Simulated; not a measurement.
# Pb4Ge4S16Li8, PBE: a self-consistent calculation at fixed positions

Program: an electronic-structure code (development build), plane waves with its own PAW datasets. The cell is a crystal's, with a point defect. It was generated, and needn't be a real material.

## Input

Lengths are in Å, energies in eV and positions fractional. Keys for the starting density, mixing and convergence are left out.

```yaml
crystal:
  lattice:
    - [-6.661282, 0.084342, 7.959724]
    - [6.699413, 0.154281, 7.991773]
    - [0.034969, 6.82083, 0.100279]
  atoms:
    - { symbol: Pb, position: [0.006371, 0.992416, 3.1e-05] }
    - { symbol: Pb, position: [0.014942, 0.510764, 0.515178] }
    - { symbol: Pb, position: [0.486894, 0.997178, 0.467846] }
    - { symbol: Pb, position: [0.498434, 0.49809, 0.999782] }
    - { symbol: Ge, position: [0.236086, 0.248362, 0.959922] }
    - { symbol: Ge, position: [0.244027, 0.755401, 0.481965] }
    - { symbol: Ge, position: [0.753658, 0.266813, 0.49731] }
    - { symbol: Ge, position: [0.73001, 0.756476, 0.984003] }
    - { symbol: S, position: [0.428776, 0.258954, 0.80385] }
    - { symbol: S, position: [0.431805, 0.745551, 0.31067] }
    - { symbol: S, position: [0.934639, 0.229699, 0.330851] }
    - { symbol: S, position: [0.937603, 0.723611, 0.781224] }
    - { symbol: S, position: [0.26123, 0.055128, 0.20177] }
    - { symbol: S, position: [0.245457, 0.558034, 0.676337] }
    - { symbol: S, position: [0.793814, 0.092067, 0.713775] }
    - { symbol: S, position: [0.783292, 0.557263, 0.16673] }
    - { symbol: S, position: [0.210556, 0.428484, 0.216138] }
    - { symbol: S, position: [0.23941, 0.909394, 0.694818] }
    - { symbol: S, position: [0.750893, 0.417649, 0.67697] }
    - { symbol: Li, position: [0.721791, 0.942066, 0.233469] }
    - { symbol: S, position: [0.093841, 0.264892, 0.814151] }
    - { symbol: S, position: [0.071472, 0.746462, 0.29779] }
    - { symbol: S, position: [0.559761, 0.264828, 0.315888] }
    - { symbol: S, position: [0.56799, 0.753959, 0.79922] }
    - { symbol: Li, position: [0.132534, 0.135202, 0.482607] }
    - { symbol: Li, position: [0.127568, 0.634832, 0.993167] }
    - { symbol: Li, position: [0.621554, 0.155133, 0.009765] }
    - { symbol: S, position: [0.636437, 0.651154, 0.474724] }
    - { symbol: Li, position: [0.362125, 0.375119, 0.514305] }
    - { symbol: Li, position: [0.372301, 0.865654, 0.985389] }
    - { symbol: Li, position: [0.881645, 0.363494, 0.994398] }
    - { symbol: Li, position: [0.868051, 0.864889, 0.464906] }
kpoints:
  mp_grid: { grid: [2, 2, 3], shift: [0.5, 0.5, 0.0] }
magnetization:
  spin_polarized: false
scf:
  occupations: { method: fermi_dirac, width: 0.0264 }
  lower_state_search: "off"
hamiltonian:
  pseudopotentials: { kind: paw }
  xc: pbe
total_charge: -1
basis:
  ecutwfc: 420
```

## Result

- Free energy: -80883.4916 eV per cell, -2527.6091 eV per atom (its zero depends on the PAW datasets)
- Energy extrapolated to zero smearing: -80883.4790 eV per cell
- Valence electrons: 233
- k-points at the start of the run: 6
- Spin: not polarised

Electrons near each atom are the smooth valence density's integral over a sphere (radii in Å: Pb 1.40, Ge 1.40, S 1.32, Li 1.40). The spheres may overlap, only waves up to 11 Å⁻¹ are summed, and the values aren't ionic charges.

| Atom | Electrons |
|---|---|
| Pb 1 | 11.79 |
| Pb 2 | 11.85 |
| Pb 3 | 11.86 |
| Pb 4 | 11.74 |
| Ge 5 | 13.70 |
| Ge 6 | 13.27 |
| Ge 7 | 13.53 |
| Ge 8 | 13.06 |
| S 9 | 5.33 |
| S 10 | 5.32 |
| S 11 | 5.40 |
| S 12 | 5.25 |
| S 13 | 5.24 |
| S 14 | 5.33 |
| S 15 | 5.27 |
| S 16 | 5.23 |
| S 17 | 5.23 |
| S 18 | 5.36 |
| S 19 | 5.51 |
| Li 20 | 2.59 |
| S 21 | 5.97 |
| S 22 | 5.37 |
| S 23 | 5.27 |
| S 24 | 5.40 |
| Li 25 | 2.71 |
| Li 26 | 2.72 |
| Li 27 | 2.60 |
| S 28 | 5.03 |
| Li 29 | 2.86 |
| Li 30 | 2.72 |
| Li 31 | 2.64 |
| Li 32 | 2.51 |

Long-wave Fourier components of the smooth valence density, as its integral over the cell times exp(-iG·r), in electrons:

| h k l | d, Å | Re | Im |
|---|---|---|---|
| 0 1 0 | 10.264 | -6.95 | 1.83 |
| 1 0 0 | 10.218 | 2.00 | -5.61 |
| 1 1 0 | 7.973 | -0.13 | -7.98 |
| 0 0 1 | 6.818 | -6.32 | 3.16 |
| 1 -1 0 | 6.680 | -1.55 | -1.94 |
| 0 1 1 | 5.751 | 5.46 | -5.66 |
| 1 0 1 | 5.701 | -0.95 | 3.19 |
| 1 0 -1 | 5.643 | 0.84 | -4.15 |
| 0 1 -1 | 5.610 | -0.86 | 0.83 |
| 1 1 1 | 5.259 | -16.0 | -3.76 |
| 0 2 0 | 5.132 | -22.9 | 1.94 |
| 2 0 0 | 5.109 | -14.9 | -7.98 |
| 1 1 -1 | 5.108 | -11.4 | 2.42 |
| 1 2 0 | 4.947 | 5.40 | -8.54 |

This state isn't known to be the ground state.
